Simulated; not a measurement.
# IAs4O6K, PBE: a self-consistent calculation at fixed positions

Program: an electronic-structure code (development build), plane waves with its own PAW datasets. The cell is a slab in vacuum. It was generated, and needn't be a real material.

## Input

Lengths are in Å, energies in eV and positions fractional. Keys for the starting density, mixing and convergence are left out.

```yaml
crystal:
  lattice:
    - [5.465805, 0.0, 0.0]
    - [-0.098879, 9.401866, 0.0]
    - [0.0, 0.0, 20.16664103]
  atoms:
    - { symbol: I, position: [0.438011, 0.990254, 0.57725899] }
    - { symbol: As, position: [0.420897, 0.226974, 0.42375744] }
    - { symbol: As, position: [0.924008, 0.220945, 0.49637035] }
    - { symbol: As, position: [0.410553, 0.791737, 0.42148814] }
    - { symbol: As, position: [0.908481, 0.779734, 0.49575927] }
    - { symbol: O, position: [0.681804, 0.313987, 0.46397298] }
    - { symbol: O, position: [0.148859, 0.322736, 0.46370276] }
    - { symbol: O, position: [0.918686, 0.329324, 0.57376215] }
    - { symbol: O, position: [0.903898, 0.69369, 0.57851186] }
    - { symbol: O, position: [0.154337, 0.688297, 0.46138509] }
    - { symbol: O, position: [0.664226, 0.688736, 0.46046617] }
    - { symbol: K, position: [0.433613, 0.497759, 0.57688589] }
kpoints:
  mp_grid: { grid: [4, 2, 1], shift: [0.0, 0.5, 0.0] }
magnetization:
  spin_polarized: false
scf:
  occupations: { method: fermi_dirac, width: 0.0279 }
  lower_state_search: "off"
hamiltonian:
  pseudopotentials: { kind: paw }
  xc: pbe
efield:
  axis: 3
  dipole_correction: true
  amplitude: -0.051
basis:
  ecutwfc: 420
```

## Result

- Free energy: -31872.7903 eV per cell, -2656.0659 eV per atom (its zero depends on the PAW datasets)
- Energy extrapolated to zero smearing: -31872.7811 eV per cell
- Valence electrons: 122
- k-points at the start of the run: 4
- Spin: not polarised

Electrons near each atom are the smooth valence density's integral over a sphere (radii in Å: I 1.40, As 1.40, O 0.95, K 1.40). The spheres may overlap, only waves up to 11 Å⁻¹ are summed, and the values aren't ionic charges.

| Atom | Electrons |
|---|---|
| I 1 | 14.94 |
| As 2 | 14.18 |
| As 3 | 15.53 |
| As 4 | 14.14 |
| As 5 | 15.31 |
| O 6 | 5.78 |
| O 7 | 5.77 |
| O 8 | 5.49 |
| O 9 | 5.48 |
| O 10 | 5.73 |
| O 11 | 5.75 |
| K 12 | 7.76 |

Long-wave Fourier components of the smooth valence density, as the integral over the cell of the density times exp(-iG·r), in electrons:

| h k l | d, Å | Re | Im |
|---|---|---|---|
| 0 0 1 | 20.167 | -112 | -2.55 |
| 0 0 2 | 10.083 | 86.3 | 5.61 |
| 0 1 0 | 9.402 | 4.48 | 1.09 |
| 0 1 1 | 8.521 | -4.00 | 0.12 |
| 0 1 -1 | 8.521 | -3.21 | -1.64 |
| 0 1 2 | 6.876 | 2.05 | -1.84 |
| 0 1 -2 | 6.876 | 0.73 | 1.65 |
| 0 0 3 | 6.722 | -51.5 | -9.39 |
| 0 1 3 | 5.468 | 0.49 | 3.75 |
| 0 1 -3 | 5.468 | 1.90 | -1.53 |
| 1 0 0 | 5.465 | -8.54 | -1.53 |
| 1 0 1 | 5.275 | 0.31 | 4.63 |
| 1 0 -1 | 5.275 | 9.26 | -5.08 |
| 0 0 4 | 5.042 | 17.3 | 13.6 |

This state isn't known to be the ground state.
